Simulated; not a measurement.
# HoBr6K2, PBE: a self-consistent calculation at fixed positions

Program: an electronic-structure code (development build), plane waves with its own PAW datasets. The cell is a known structure type with other elements put in, then strained and with its atoms displaced. It was generated, and needn't be a real material.

## Input

Lengths are in Å, energies in eV and positions fractional. Keys for the starting density, mixing and convergence are left out.

```yaml
crystal:
  lattice:
    - [0.077288, 5.633519, 5.556467]
    - [5.221596, 0.219868, 5.413887]
    - [5.402383, 5.671727, 0.03908]
  atoms:
    - { symbol: Ho, position: [0.029237, 0.01162, 0.984001] }
    - { symbol: Br, position: [0.764324, 0.237544, 0.749891] }
    - { symbol: Br, position: [0.753596, 0.260706, 0.214494] }
    - { symbol: Br, position: [0.238477, 0.782597, 0.241345] }
    - { symbol: Br, position: [0.231779, 0.796289, 0.754607] }
    - { symbol: Br, position: [0.778175, 0.779823, 0.217471] }
    - { symbol: Br, position: [0.248626, 0.227184, 0.7501] }
    - { symbol: K, position: [0.729874, 0.761767, 0.77008] }
    - { symbol: K, position: [0.249313, 0.260064, 0.223498] }
kpoints:
  mp_grid: { grid: [3, 3, 3], shift: [0.0, 0.5, 0.5] }
magnetization:
  spin_polarized: false
scf:
  occupations: { method: fermi_dirac }
  lower_state_search: "off"
hamiltonian:
  pseudopotentials: { kind: paw }
  xc: pbe
basis:
  ecutwfc: 420
```

## Result

- Free energy: -31103.1563 eV per cell, -3455.9063 eV per atom (its zero depends on the PAW datasets)
- Energy extrapolated to zero smearing: -31102.7987 eV per cell
- Valence electrons: 81
- k-points at the start of the run: 14
- Spin: not polarised

Electrons near each atom are the smooth valence density's integral over a sphere (radii in Å: Ho 1.40, Br 1.40, K 1.40). The spheres may overlap, only waves up to 11 Å⁻¹ are summed, and the values aren't ionic charges.

| Atom | Electrons |
|---|---|
| Ho 1 | 19.43 |
| Br 2 | 6.05 |
| Br 3 | 6.11 |
| Br 4 | 6.11 |
| Br 5 | 6.21 |
| Br 6 | 6.08 |
| Br 7 | 6.21 |
| K 8 | 7.77 |
| K 9 | 7.77 |

Long-wave Fourier components of the smooth valence density, as its integral over the cell times exp(-iG·r), in electrons:

| h k l | d, Å | Re | Im |
|---|---|---|---|
| 1 1 1 | 6.387 | 20.3 | -2.94 |
| 0 0 1 | 6.335 | 23.6 | 2.13 |
| 1 0 0 | 6.267 | 20.0 | -3.40 |
| 0 1 0 | 6.054 | 23.1 | -1.72 |
| 1 0 1 | 5.535 | 14.4 | -1.19 |
| 1 1 0 | 5.463 | 14.2 | -5.62 |
| 0 1 1 | 5.268 | 14.7 | 2.48 |
| 2 1 1 | 3.955 | 18.8 | -3.02 |
| 1 1 2 | 3.912 | 19.5 | 0.03 |
| 1 0 -1 | 3.831 | 19.0 | -2.24 |
| 0 1 -1 | 3.824 | 19.1 | -4.26 |
| 1 2 1 | 3.754 | 19.5 | -3.13 |
| 1 -1 0 | 3.728 | 19.5 | -2.81 |
| 2 1 2 | 3.390 | 18.2 | -3.08 |

This state isn't known to be the ground state.
